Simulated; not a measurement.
# Li2Te, r2SCAN: a self-consistent calculation at fixed positions

Program: an electronic-structure code (development build), plane waves with its own PAW datasets. The cell matches entry 1010875 of the Crystallography Open Database, at 0.987 times its volume per atom.

## Input

Lengths are in Å, energies in eV and positions fractional. Keys for the starting density, mixing and convergence are left out.

```yaml
crystal:
  lattice:
    - [0.0, 3.237731, 3.237731]
    - [3.237731, 0.0, 3.237731]
    - [3.237731, 3.237731, 0.0]
  atoms:
    - { symbol: Li, position: [0.25, 0.25, 0.25] }
    - { symbol: Li, position: [0.75, 0.75, 0.75] }
    - { symbol: Te, position: [0.0, 0.0, 0.0] }
kpoints:
  mp_grid: { grid: [5, 5, 5], shift: [0.0, 0.0, 0.0] }
magnetization:
  spin_polarized: false
scf:
  occupations: { method: cold, width: 0.1394 }
  lower_state_search: "off"
hamiltonian:
  pseudopotentials: { kind: paw }
  xc: r2scan
basis:
  ecutwfc: 500
```

## Result

- Free energy: -7408.6733 eV per cell, -2469.5578 eV per atom (its zero depends on the PAW datasets)
- Energy extrapolated to zero smearing: -7408.6733 eV per cell
- Valence electrons: 22
- k-points at the start of the run: 10
- Spin: not polarised

Electrons near each atom are the smooth valence density's integral over a sphere (radii in Å: Li 1.40, Te 1.40). The spheres may overlap, only waves up to 11 Å⁻¹ are summed, and the values aren't ionic charges.

| Atom | Electrons |
|---|---|
| Li 1 | 2.63 |
| Li 2 | 2.63 |
| Te 3 | 14.28 |

Long-wave Fourier components of the smooth valence density, as its integral over the cell times exp(-iG·r), in electrons:

| h k l | d, Å | Re | Im |
|---|---|---|---|
| 0 0 1 | 3.739 | 11.2 | 0.00 |
| 0 1 0 | 3.739 | 11.2 | 0.00 |
| 1 0 0 | 3.739 | 11.2 | 0.00 |
| 1 1 1 | 3.739 | 11.2 | 0.00 |
| 0 1 1 | 3.238 | 6.28 | 0.00 |
| 1 0 1 | 3.238 | 6.28 | 0.00 |
| 1 1 0 | 3.238 | 6.28 | 0.00 |
| 0 1 -1 | 2.289 | 10.2 | 0.00 |
| 1 0 -1 | 2.289 | 10.2 | 0.00 |
| 1 1 2 | 2.289 | 10.2 | 0.00 |
| 1 2 1 | 2.289 | 10.2 | 0.00 |
| 1 -1 0 | 2.289 | 10.2 | 0.00 |
| 2 1 1 | 2.289 | 10.2 | 0.00 |
| 0 1 2 | 1.952 | 5.69 | 0.00 |

This state isn't known to be the ground state.
